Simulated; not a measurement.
# Cd4P6Br2, a composed functional: a self-consistent calculation at fixed positions

Program: an electronic-structure code (development build), plane waves with its own PAW datasets. The cell is disordered. It was generated, and needn't be a real material.

## Input

Lengths are in Å, energies in eV and positions fractional. Keys for the starting density, mixing and convergence are left out.

```yaml
crystal:
  lattice:
    - [6.713787, 0.205197, -0.047395]
    - [-0.508876, 6.25612, -0.386587]
    - [0.039149, -0.800714, 7.345462]
  atoms:
    - { symbol: Cd, position: [0.704945, 0.772978, 0.688924] }
    - { symbol: Cd, position: [0.56021, 0.991051, 0.100856] }
    - { symbol: Cd, position: [0.292815, 0.116066, 0.762299] }
    - { symbol: Cd, position: [0.611663, 0.474767, 0.003453] }
    - { symbol: P, position: [0.428332, 0.693428, 0.359751] }
    - { symbol: P, position: [0.528566, 0.290578, 0.466422] }
    - { symbol: P, position: [0.052321, 0.574514, 0.984531] }
    - { symbol: P, position: [0.24817, 0.314843, 0.180623] }
    - { symbol: P, position: [0.269798, 0.574256, 0.671937] }
    - { symbol: P, position: [0.856771, 0.233713, 0.703997] }
    - { symbol: Br, position: [0.921131, 0.450085, 0.399864] }
    - { symbol: Br, position: [0.994339, 0.961045, 0.234709] }
kpoints:
  mp_grid: { grid: [3, 3, 3], shift: [0.0, 0.0, 0.5] }
magnetization:
  spin_polarized: false
scf:
  occupations: { method: methfessel_paxton, width: 0.0421 }
  lower_state_search: "off"
hamiltonian:
  pseudopotentials: { kind: paw }
  xc: { exchange: rpw86, correlation: pbe }
basis:
  ecutwfc: 420
```

## Result

- Free energy: -43448.1999 eV per cell, -3620.6833 eV per atom (its zero depends on the PAW datasets)
- Energy extrapolated to zero smearing: -43448.1999 eV per cell
- Valence electrons: 124
- k-points at the start of the run: 14
- Spin: not polarised

Electrons near each atom are the smooth valence density's integral over a sphere (radii in Å: Cd 1.40, P 1.39, Br 1.40). The spheres may overlap, only waves up to 11 Å⁻¹ are summed, and the values aren't ionic charges.

| Atom | Electrons |
|---|---|
| Cd 1 | 18.55 |
| Cd 2 | 18.58 |
| Cd 3 | 18.55 |
| Cd 4 | 18.59 |
| P 5 | 4.02 |
| P 6 | 4.00 |
| P 7 | 3.95 |
| P 8 | 4.02 |
| P 9 | 4.00 |
| P 10 | 3.97 |
| Br 11 | 5.98 |
| Br 12 | 5.97 |

Long-wave Fourier components of the smooth valence density, as its integral over the cell times exp(-iG·r), in electrons:

| h k l | d, Å | Re | Im |
|---|---|---|---|
| 0 0 1 | 7.282 | 19.5 | 14.9 |
| 1 0 0 | 6.708 | -31.4 | 14.2 |
| 0 1 0 | 6.190 | 5.90 | -0.39 |
| 0 1 -1 | 5.169 | 3.44 | -8.91 |
| 1 0 -1 | 4.968 | -22.5 | 7.37 |
| 1 0 1 | 4.900 | -16.1 | 3.44 |
| 1 -1 0 | 4.671 | 14.6 | -9.31 |
| 1 1 0 | 4.436 | -27.2 | -11.5 |
| 0 1 1 | 4.364 | -2.20 | -3.20 |
| 1 -1 1 | 4.162 | 5.80 | 11.3 |
| 1 1 -1 | 4.030 | -9.65 | 16.7 |
| 1 -1 -1 | 3.735 | -11.6 | -31.2 |
| 0 0 2 | 3.641 | -9.58 | -21.4 |
| 1 1 1 | 3.586 | 13.9 | -17.8 |

This state isn't known to be the ground state.
